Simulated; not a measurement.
# Be2Sn2Ba3, r2SCAN: a self-consistent calculation at fixed positions

Program: an electronic-structure code (development build), plane waves with its own PAW datasets. The cell is a known structure type with other elements put in, then strained and with its atoms displaced. It was generated, and needn't be a real material.

## Input

Lengths are in Å, energies in eV and positions fractional. Keys for the starting density, mixing and convergence are left out.

```yaml
crystal:
  lattice:
    - [0.015784, 0.001388, 5.214736]
    - [4.57577, -0.004983, 0.013865]
    - [2.268802, 10.307457, -2.597697]
  atoms:
    - { symbol: Be, position: [0.405247, 0.043089, 0.865834] }
    - { symbol: Be, position: [0.551601, 0.946371, 0.12359] }
    - { symbol: Sn, position: [0.364143, 0.613159, 0.723699] }
    - { symbol: Sn, position: [0.614862, 0.350476, 0.274945] }
    - { symbol: Ba, position: [0.01741, 0.479932, 0.999315] }
    - { symbol: Ba, position: [0.179431, 0.800538, 0.369074] }
    - { symbol: Ba, position: [0.802258, 0.218935, 0.635059] }
kpoints:
  mp_grid: { grid: [4, 4, 2], shift: [0.0, 0.5, 0.5] }
magnetization:
  spin_polarized: false
scf:
  occupations: { method: fermi_dirac }
  lower_state_search: "off"
hamiltonian:
  pseudopotentials: { kind: paw }
  xc: r2scan
basis:
  ecutwfc: 500
```

## Result

- Free energy: -30159.1502 eV per cell, -4308.4500 eV per atom (its zero depends on the PAW datasets)
- Energy extrapolated to zero smearing: -30159.0889 eV per cell
- Valence electrons: 62
- k-points at the start of the run: 16
- Spin: not polarised

Electrons near each atom are the smooth valence density's integral over a sphere (radii in Å: Be 1.31, Sn 1.40, Ba 1.40). The spheres may overlap, only waves up to 11 Å⁻¹ are summed, and the values aren't ionic charges.

| Atom | Electrons |
|---|---|
| Be 1 | 1.39 |
| Be 2 | 1.36 |
| Sn 3 | 12.31 |
| Sn 4 | 12.29 |
| Ba 5 | 7.32 |
| Ba 6 | 7.35 |
| Ba 7 | 7.36 |

Long-wave Fourier components of the smooth valence density, as its integral over the cell times exp(-iG·r), in electrons:

| h k l | d, Å | Re | Im |
|---|---|---|---|
| 0 0 1 | 10.311 | -4.79 | 0.26 |
| 0 0 2 | 5.155 | -16.8 | -0.10 |
| 1 0 0 | 5.056 | -7.26 | -1.84 |
| 1 0 -1 | 5.055 | -3.91 | -1.45 |
| 0 1 0 | 4.469 | -15.3 | -2.52 |
| 0 1 1 | 4.465 | -10.8 | -2.66 |
| 1 0 1 | 4.155 | 11.4 | 0.03 |
| 1 0 -2 | 4.153 | 12.7 | -0.52 |
| 0 1 -1 | 3.813 | 3.72 | 1.64 |
| 0 1 2 | 3.805 | 3.21 | 2.36 |
| 1 1 0 | 3.450 | 20.8 | 2.92 |
| 0 0 3 | 3.437 | 18.9 | -0.19 |
| 1 -1 -1 | 3.429 | 20.8 | 0.97 |
| 1 1 -1 | 3.273 | -14.5 | -0.91 |

This state isn't known to be the ground state.
